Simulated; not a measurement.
# Ge2Mn2Ce, a composed functional: a self-consistent calculation at fixed positions

Program: an electronic-structure code (development build), plane waves with its own PAW datasets. The cell is a known structure type with other elements put in, then strained and with its atoms displaced. It was generated, and needn't be a real material.

## Input

Lengths are in Å, energies in eV and positions fractional. Keys for the starting density, mixing and convergence are left out.

```yaml
crystal:
  lattice:
    - [-0.002575, 3.854549, 0.020695]
    - [4.157456, -0.002575, 0.084204]
    - [1.963874, 1.898076, -5.472755]
  atoms:
    - { symbol: Ge, position: [0.361696, 0.427005, 0.264305] }
    - { symbol: Ge, position: [0.605738, 0.600057, 0.767613] }
    - { symbol: Mn, position: [0.718263, 0.203638, 0.457313] }
    - { symbol: Mn, position: [0.17332, 0.684704, 0.547239] }
    - { symbol: Ce, position: [0.949384, 0.975133, 0.01439] }
kpoints:
  mp_grid: { grid: [5, 5, 3], shift: [0.0, 0.5, 0.5] }
magnetization:
  spin_polarized: false
scf:
  occupations: { method: fermi_dirac }
  lower_state_search: "off"
hamiltonian:
  pseudopotentials: { kind: paw }
  xc:
    exchange: { pbe: { weight: 1.0, kappa: 1.193, mu: 0.2552 } }
    correlation: { pbe: { weight: 1.0, beta: 0.0471 } }
basis:
  ecutwfc: 420
```

## Result

- Free energy: -23112.0328 eV per cell, -4622.4066 eV per atom (its zero depends on the PAW datasets)
- Energy extrapolated to zero smearing: -23111.8390 eV per cell
- Valence electrons: 70
- k-points at the start of the run: 38
- Spin: not polarised

Electrons near each atom are the smooth valence density's integral over a sphere (radii in Å: Ge 1.40, Mn 1.40, Ce 1.40). The spheres may overlap, only waves up to 11 Å⁻¹ are summed, and the values aren't ionic charges.

| Atom | Electrons |
|---|---|
| Ge 1 | 13.59 |
| Ge 2 | 13.40 |
| Mn 3 | 14.76 |
| Mn 4 | 14.86 |
| Ce 5 | 9.37 |

Long-wave Fourier components of the smooth valence density, as its integral over the cell times exp(-iG·r), in electrons:

| h k l | d, Å | Re | Im |
|---|---|---|---|
| 0 0 1 | 5.521 | -16.6 | -0.47 |
| 0 1 0 | 3.942 | -13.7 | 2.18 |
| 0 1 1 | 3.837 | -9.89 | 0.82 |
| 1 0 0 | 3.651 | -6.45 | 1.44 |
| 1 0 1 | 3.627 | -5.96 | 2.43 |
| 1 -1 0 | 2.828 | 1.94 | 4.27 |
| 1 1 1 | 2.824 | 6.25 | -12.6 |
| 0 1 -1 | 2.813 | 19.8 | 3.60 |
| 0 0 2 | 2.761 | 2.23 | 2.53 |
| 0 1 2 | 2.701 | 27.5 | -1.41 |
| 1 0 -1 | 2.676 | 8.02 | 1.15 |
| 1 0 2 | 2.648 | 8.62 | -3.26 |
| 1 1 0 | 2.551 | 21.5 | 13.2 |
| 1 -1 1 | 2.538 | 25.4 | 0.20 |

This state isn't known to be the ground state.
